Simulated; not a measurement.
# RbAs4O6Br, a composed functional: a self-consistent calculation at fixed positions

Program: an electronic-structure code (development build), plane waves with its own PAW datasets. The cell is a slab in vacuum. It was generated, and needn't be a real material.

## Input

Lengths are in Å, energies in eV and positions fractional. Keys for the starting density, mixing and convergence are left out.

```yaml
crystal:
  lattice:
    - [5.348084, 0.0, 0.0]
    - [-0.211947, 9.20473, 0.0]
    - [0.0, 0.0, 16.035481]
  atoms:
    - { symbol: Rb, position: [0.405729, 0.513669, 0.229371] }
    - { symbol: As, position: [0.936972, 0.206942, 0.148364] }
    - { symbol: As, position: [0.417062, 0.201366, 0.049345] }
    - { symbol: As, position: [0.939077, 0.775943, 0.160346] }
    - { symbol: As, position: [0.413757, 0.768043, 0.045083] }
    - { symbol: O, position: [0.166324, 0.308635, 0.100611] }
    - { symbol: O, position: [0.937543, 0.289478, 0.23614] }
    - { symbol: O, position: [0.665177, 0.306654, 0.091199] }
    - { symbol: O, position: [0.678909, 0.676597, 0.099375] }
    - { symbol: O, position: [0.933718, 0.680082, 0.247943] }
    - { symbol: O, position: [0.192208, 0.683393, 0.098196] }
    - { symbol: Br, position: [0.459218, 0.995572, 0.237611] }
kpoints:
  mp_grid: { grid: [4, 2, 1], shift: [0.0, 0.5, 0.0] }
magnetization:
  spin_polarized: false
scf:
  occupations: { method: gaussian, width: 0.0701 }
  lower_state_search: "off"
hamiltonian:
  pseudopotentials: { kind: paw }
  xc:
    exchange: { pbe: { weight: 1.0, kappa: 1.07, mu: 0.1007 } }
    correlation: pbe
basis:
  ecutwfc: 420
```

## Result

- Free energy: -28435.5670 eV per cell, -2369.6306 eV per atom (its zero depends on the PAW datasets)
- Energy extrapolated to zero smearing: -28435.5670 eV per cell
- Valence electrons: 112
- k-points at the start of the run: 4
- Spin: not polarised

Electrons near each atom are the smooth valence density's integral over a sphere (radii in Å: Rb 1.40, As 1.40, O 0.95, Br 1.40). The spheres may overlap, only waves up to 11 Å⁻¹ are summed, and the values aren't ionic charges.

| Atom | Electrons |
|---|---|
| Rb 1 | 7.45 |
| As 2 | 15.79 |
| As 3 | 14.43 |
| As 4 | 15.07 |
| As 5 | 14.83 |
| O 6 | 5.76 |
| O 7 | 5.74 |
| O 8 | 5.66 |
| O 9 | 5.62 |
| O 10 | 5.67 |
| O 11 | 5.82 |
| Br 12 | 5.88 |

Long-wave Fourier components of the smooth valence density, as the integral over the cell of the density times exp(-iG·r), in electrons:

| h k l | d, Å | Re | Im |
|---|---|---|---|
| 0 0 1 | 16.035 | 66.2 | -74.0 |
| 0 1 0 | 9.205 | -2.74 | 0.97 |
| 0 0 2 | 8.018 | -4.66 | -67.3 |
| 0 1 1 | 7.983 | 1.77 | 3.15 |
| 0 1 -1 | 7.983 | -0.35 | -4.68 |
| 0 1 2 | 6.046 | 2.99 | -0.92 |
| 0 1 -2 | 6.046 | 6.02 | -3.09 |
| 1 0 0 | 5.347 | 0.95 | -3.94 |
| 0 0 3 | 5.345 | -19.9 | -24.5 |
| 1 0 1 | 5.072 | -5.25 | -19.7 |
| 1 0 -1 | 5.072 | -11.9 | 5.53 |
| 1 -1 0 | 4.670 | -3.30 | 1.41 |
| 0 1 3 | 4.622 | -1.82 | -1.30 |
| 0 1 -3 | 4.622 | 5.42 | 2.57 |

This state isn't known to be the ground state.
